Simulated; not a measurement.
# GaCoCr2, r2SCAN0: a self-consistent calculation at fixed positions

Program: an electronic-structure code (development build), plane waves with its own PAW datasets. The cell is a known structure type with other elements put in, at an estimated volume. It was generated, and needn't be a real material.

## Input

Lengths are in Å, energies in eV and positions fractional. Keys for the starting density, mixing and convergence are left out.

```yaml
crystal:
  lattice:
    - [0.0, 2.902567, 2.902567]
    - [2.902567, 0.0, 2.902567]
    - [2.902567, 2.902567, 0.0]
  atoms:
    - { symbol: Ga, position: [0.0, 0.0, 0.0], spin: 0.0 }
    - { symbol: Co, position: [0.5, 0.5, 0.5], spin: 3.0 }
    - { symbol: Cr, position: [0.25, 0.25, 0.25], spin: 3.0 }
    - { symbol: Cr, position: [0.75, 0.75, 0.75], spin: 3.0 }
kpoints:
  mp_grid: { grid: [5, 5, 5], shift: [0, 0, 0] }
magnetization:
  spin_polarized: true
scf:
  occupations: { method: fermi_dirac }
hamiltonian:
  pseudopotentials: { kind: paw }
  xc: r2scan0
basis:
  ecutwfc: 500
```

## Result

- Free energy: -15679.7607 eV per cell, -3919.9402 eV per atom (its zero depends on the PAW datasets)
- Energy extrapolated to zero smearing: -15679.7577 eV per cell
- Valence electrons: 58
- k-points at the start of the run: 10
- Spin: collinear
- Total spin moment of the cell: about 1.5 μB

Electrons near each atom are the smooth valence density's integral over a sphere (radii in Å: Ga 1.40, Co 1.39, Cr 1.40). The spheres may overlap, only waves up to 11 Å⁻¹ are summed, and the values aren't ionic charges. The spin moments are the program's own, from other spheres that don't overlap.

| Atom | Electrons | Spin moment, μB |
|---|---|---|
| Ga 1 | 12.56 | -0.03 |
| Co 2 | 16.80 | 1.87 |
| Cr 3 | 13.60 | -3.44 |
| Cr 4 | 13.65 | 3.26 |

Long-wave Fourier components of the smooth valence density, as the integral over the cell of the density times exp(-iG·r), in electrons:

| h k l | d, Å | Re | Im |
|---|---|---|---|
| 0 0 1 | 3.352 | -3.63 | 0.03 |
| 0 1 0 | 3.352 | -3.63 | 0.03 |
| 1 0 0 | 3.352 | -3.63 | 0.03 |
| 1 1 1 | 3.352 | -3.63 | -0.03 |
| 0 1 1 | 2.903 | 2.92 | 0.00 |
| 1 0 1 | 2.903 | 2.92 | 0.00 |
| 1 1 0 | 2.903 | 2.92 | 0.00 |
| 0 1 -1 | 2.052 | 30.5 | 0.00 |
| 1 0 -1 | 2.052 | 30.5 | 0.00 |
| 1 1 2 | 2.052 | 30.5 | 0.00 |
| 1 2 1 | 2.052 | 30.5 | 0.00 |
| 1 -1 0 | 2.052 | 30.5 | 0.00 |
| 2 1 1 | 2.052 | 30.5 | 0.00 |
| 0 1 2 | 1.750 | -2.26 | 0.00 |

This state isn't known to be the ground state.
